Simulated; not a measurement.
# Cu6Nb2S8, PBE: a self-consistent calculation at fixed positions

Program: an electronic-structure code (development build), plane waves with its own PAW datasets. The cell is a slab in vacuum. It was generated, and needn't be a real material.

## Input

Lengths are in Å, energies in eV and positions fractional. Keys for the starting density, mixing and convergence are left out.

```yaml
crystal:
  lattice:
    - [5.402445, 0.0, 0.0]
    - [0.13495, -5.392967, 0.0]
    - [0.0, 0.0, 19.013513]
  atoms:
    - { symbol: Cu, position: [0.979488, 0.96741, 0.247993] }
    - { symbol: Cu, position: [0.009008, 0.994232, 0.532579] }
    - { symbol: Cu, position: [0.99921, 0.513865, 0.108926] }
    - { symbol: Cu, position: [0.024487, 0.478591, 0.394533] }
    - { symbol: Cu, position: [0.500018, 0.986621, 0.105724] }
    - { symbol: Cu, position: [0.5184, 0.993008, 0.397919] }
    - { symbol: Nb, position: [0.006037, 0.970764, 0.115037] }
    - { symbol: Nb, position: [0.980173, 0.985072, 0.391551] }
    - { symbol: S, position: [0.255231, 0.222931, 0.170986] }
    - { symbol: S, position: [0.244259, 0.256137, 0.468793] }
    - { symbol: S, position: [0.72153, 0.72299, 0.173964] }
    - { symbol: S, position: [0.743923, 0.696862, 0.469414] }
    - { symbol: S, position: [0.248697, 0.724477, 0.043809] }
    - { symbol: S, position: [0.231387, 0.753634, 0.314039] }
    - { symbol: S, position: [0.742879, 0.206405, 0.048443] }
    - { symbol: S, position: [0.762566, 0.285325, 0.310703] }
kpoints:
  mp_grid: { grid: [4, 4, 1], shift: [0.5, 0.5, 0.0] }
magnetization:
  spin_polarized: false
scf:
  occupations: { method: fermi_dirac }
  lower_state_search: "off"
hamiltonian:
  pseudopotentials: { kind: paw }
  xc: pbe
basis:
  ecutwfc: 420
```

## Result

- Free energy: -56077.5581 eV per cell, -3504.8474 eV per atom (its zero depends on the PAW datasets)
- Energy extrapolated to zero smearing: -56077.4991 eV per cell
- Valence electrons: 188
- k-points at the start of the run: 8
- Spin: not polarised

Electrons near each atom are the smooth valence density's integral over a sphere (radii in Å: Cu 1.40, Nb 1.40, S 1.32). The spheres may overlap, only waves up to 11 Å⁻¹ are summed, and the values aren't ionic charges.

| Atom | Electrons |
|---|---|
| Cu 1 | 18.89 |
| Cu 2 | 18.31 |
| Cu 3 | 19.00 |
| Cu 4 | 18.87 |
| Cu 5 | 19.26 |
| Cu 6 | 18.52 |
| Nb 7 | 12.03 |
| Nb 8 | 11.51 |
| S 9 | 5.59 |
| S 10 | 5.42 |
| S 11 | 5.53 |
| S 12 | 5.30 |
| S 13 | 5.49 |
| S 14 | 5.45 |
| S 15 | 5.55 |
| S 16 | 5.25 |

Long-wave Fourier components of the smooth valence density, as its integral over the cell times exp(-iG·r), in electrons:

| h k l | d, Å | Re | Im |
|---|---|---|---|
| 0 0 1 | 19.014 | -18.2 | -105 |
| 0 0 2 | 9.507 | 25.8 | -11.5 |
| 0 0 3 | 6.338 | -21.2 | -63.7 |
| 1 0 0 | 5.401 | 54.4 | 1.56 |
| 0 1 0 | 5.393 | 52.5 | 8.35 |
| 1 0 1 | 5.195 | -14.8 | -26.9 |
| 1 0 -1 | 5.195 | -20.2 | 27.2 |
| 0 1 1 | 5.188 | -8.47 | -21.0 |
| 0 1 -1 | 5.188 | -20.5 | 28.7 |
| 0 0 4 | 4.753 | -42.7 | -9.60 |
| 1 0 2 | 4.696 | -0.61 | -9.08 |
| 1 0 -2 | 4.696 | 1.28 | 2.63 |
| 0 1 2 | 4.691 | 8.22 | -10.6 |
| 0 1 -2 | 4.691 | -2.14 | 6.23 |

This state isn't known to be the ground state.
